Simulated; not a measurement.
# Ba2YO6Re, RPBE +U: a self-consistent calculation at fixed positions

Program: an electronic-structure code (development build), plane waves with its own PAW datasets. The cell is strained, with displaced atoms. It was generated, and needn't be a real material.

## Input

Lengths are in Å, energies in eV and positions fractional. Keys for the starting density, mixing and convergence are left out.

```yaml
crystal:
  lattice:
    - [-0.013416, 4.246707, 4.19604]
    - [4.227996, 0.007515, 4.175109]
    - [4.261643, 4.259423, -0.026132]
  atoms:
    - { symbol: Ba, position: [0.231691, 0.287281, 0.24248] }
    - { symbol: Ba, position: [0.767007, 0.758791, 0.734643] }
    - { symbol: "Y", position: [0.539739, 0.488936, 0.485546] }
    - { symbol: O, position: [0.741054, 0.246181, 0.255921] }
    - { symbol: O, position: [0.254624, 0.736477, 0.231273] }
    - { symbol: O, position: [0.236882, 0.733331, 0.765111] }
    - { symbol: O, position: [0.778546, 0.253206, 0.75813] }
    - { symbol: O, position: [0.22369, 0.260108, 0.763754] }
    - { symbol: O, position: [0.766286, 0.757367, 0.248071] }
    - { symbol: Re, position: [0.026789, 0.007134, 0.000651] }
kpoints:
  mp_grid: { grid: [4, 4, 4], shift: [0.5, 0.0, 0.5] }
magnetization:
  spin_polarized: false
scf:
  occupations: { method: fermi_dirac }
  lower_state_search: "off"
hamiltonian:
  pseudopotentials: { kind: paw }
  xc: rpbe
  hubbard:
    projectors: all-electron-ortho-atomic
    sites: [{ species: Re, l: d, u: 3.28, j: 0.99 }]
basis:
  ecutwfc: 420
```

## Result

- Free energy: -30076.9564 eV per cell, -3007.6956 eV per atom (its zero depends on the PAW datasets)
- Energy extrapolated to zero smearing: -30076.8495 eV per cell
- Valence electrons: 82
- k-points at the start of the run: 32
- Spin: not polarised

Electrons near each atom are the smooth valence density's integral over a sphere (radii in Å: Ba 1.40, Y 1.40, O 0.95, Re 1.40). The spheres may overlap, only waves up to 11 Å⁻¹ are summed, and the values aren't ionic charges.

| Atom | Electrons |
|---|---|
| Ba 1 | 7.39 |
| Ba 2 | 7.37 |
| Y 3 | 9.43 |
| O 4 | 5.72 |
| O 5 | 5.70 |
| O 6 | 5.63 |
| O 7 | 5.68 |
| O 8 | 5.72 |
| O 9 | 5.70 |
| Re 10 | 13.86 |

Eigenvalues of the Hubbard occupation matrices (for one spin):

- Re 10 5d: 0.38 0.41 0.46 0.57 0.69

Long-wave Fourier components of the smooth valence density, as its integral over the cell times exp(-iG·r), in electrons:

| h k l | d, Å | Re | Im |
|---|---|---|---|
| 0 0 1 | 4.916 | 5.03 | -0.80 |
| 1 0 0 | 4.896 | 7.45 | 0.08 |
| 1 1 1 | 4.875 | 6.20 | -1.76 |
| 0 1 0 | 4.864 | 1.27 | -0.88 |
| 0 1 1 | 4.251 | 17.1 | 1.18 |
| 1 0 1 | 4.249 | 17.3 | -3.12 |
| 1 1 0 | 4.198 | 17.0 | -1.08 |
| 1 1 2 | 3.013 | 11.3 | -2.60 |
| 1 0 -1 | 3.004 | 10.8 | -6.68 |
| 1 -1 0 | 2.998 | 10.6 | 0.28 |
| 0 1 -1 | 2.988 | 10.9 | -0.56 |
| 2 1 1 | 2.985 | 10.6 | -2.50 |
| 1 2 1 | 2.971 | 10.4 | -3.82 |
| 0 1 2 | 2.572 | 5.59 | -1.38 |

This state isn't known to be the ground state.
